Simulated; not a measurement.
# ClF6Cs2, RPBE: a self-consistent calculation at fixed positions

Program: an electronic-structure code (development build), plane waves with its own PAW datasets. The cell is a known structure type with other elements put in, at an estimated volume. It was generated, and needn't be a real material.

## Input

Lengths are in Å, energies in eV and positions fractional. Keys for the starting density, mixing and convergence are left out.

```yaml
crystal:
  lattice:
    - [6.466548, 0.0, 0.0]
    - [-3.233274, 5.600198, 0.0]
    - [0.0, 0.0, 5.087197]
  atoms:
    - { symbol: Cl, position: [0.0, 0.0, 0.0] }
    - { symbol: F, position: [0.3027, 0.15135, 0.2165] }
    - { symbol: F, position: [0.84865, 0.15135, 0.2165] }
    - { symbol: F, position: [0.84865, 0.6973, 0.2165] }
    - { symbol: F, position: [0.15135, 0.3027, 0.7835] }
    - { symbol: F, position: [0.15135, 0.84865, 0.7835] }
    - { symbol: F, position: [0.6973, 0.84865, 0.7835] }
    - { symbol: Cs, position: [0.3333, 0.6667, 0.30027] }
    - { symbol: Cs, position: [0.6667, 0.3333, 0.69973] }
kpoints:
  mp_grid: { grid: [3, 3, 4], shift: [0.0, 0.0, 0.5] }
magnetization:
  spin_polarized: false
scf:
  occupations: { method: gaussian, width: 0.1154 }
  lower_state_search: "off"
hamiltonian:
  pseudopotentials: { kind: paw }
  xc: rpbe
basis:
  ecutwfc: 420
```

## Result

- Free energy: -17302.9814 eV per cell, -1922.5535 eV per atom (its zero depends on the PAW datasets)
- Energy extrapolated to zero smearing: -17302.9445 eV per cell
- Valence electrons: 67
- k-points at the start of the run: 12
- Spin: not polarised

Electrons near each atom are the smooth valence density's integral over a sphere (radii in Å: Cl 1.28, F 0.96, Cs 1.40). The spheres may overlap, only waves up to 11 Å⁻¹ are summed, and the values aren't ionic charges.

| Atom | Electrons |
|---|---|
| Cl 1 | 5.94 |
| F 2 | 6.58 |
| F 3 | 6.58 |
| F 4 | 6.58 |
| F 5 | 6.58 |
| F 6 | 6.58 |
| F 7 | 6.58 |
| Cs 8 | 6.71 |
| Cs 9 | 6.71 |

Long-wave Fourier components of the smooth valence density, as its integral over the cell times exp(-iG·r), in electrons:

| h k l | d, Å | Re | Im |
|---|---|---|---|
| 0 1 0 | 5.600 | 10.1 | 0.00 |
| 1 0 0 | 5.600 | 10.1 | 0.00 |
| 1 -1 0 | 5.600 | 10.1 | 0.00 |
| 0 0 1 | 5.087 | 9.52 | 0.00 |
| 0 1 1 | 3.765 | 6.55 | 0.00 |
| 0 1 -1 | 3.765 | 8.23 | 0.00 |
| 1 0 1 | 3.765 | 8.23 | 0.00 |
| 1 0 -1 | 3.765 | 6.55 | 0.00 |
| 1 -1 1 | 3.765 | 6.55 | 0.00 |
| 1 -1 -1 | 3.765 | 8.23 | 0.00 |
| 1 1 0 | 3.233 | -0.05 | 0.00 |
| 1 -2 0 | 3.233 | -0.05 | 0.00 |
| 2 -1 0 | 3.233 | -0.05 | 0.00 |
| 0 2 0 | 2.800 | -14.9 | 0.00 |

This state isn't known to be the ground state.
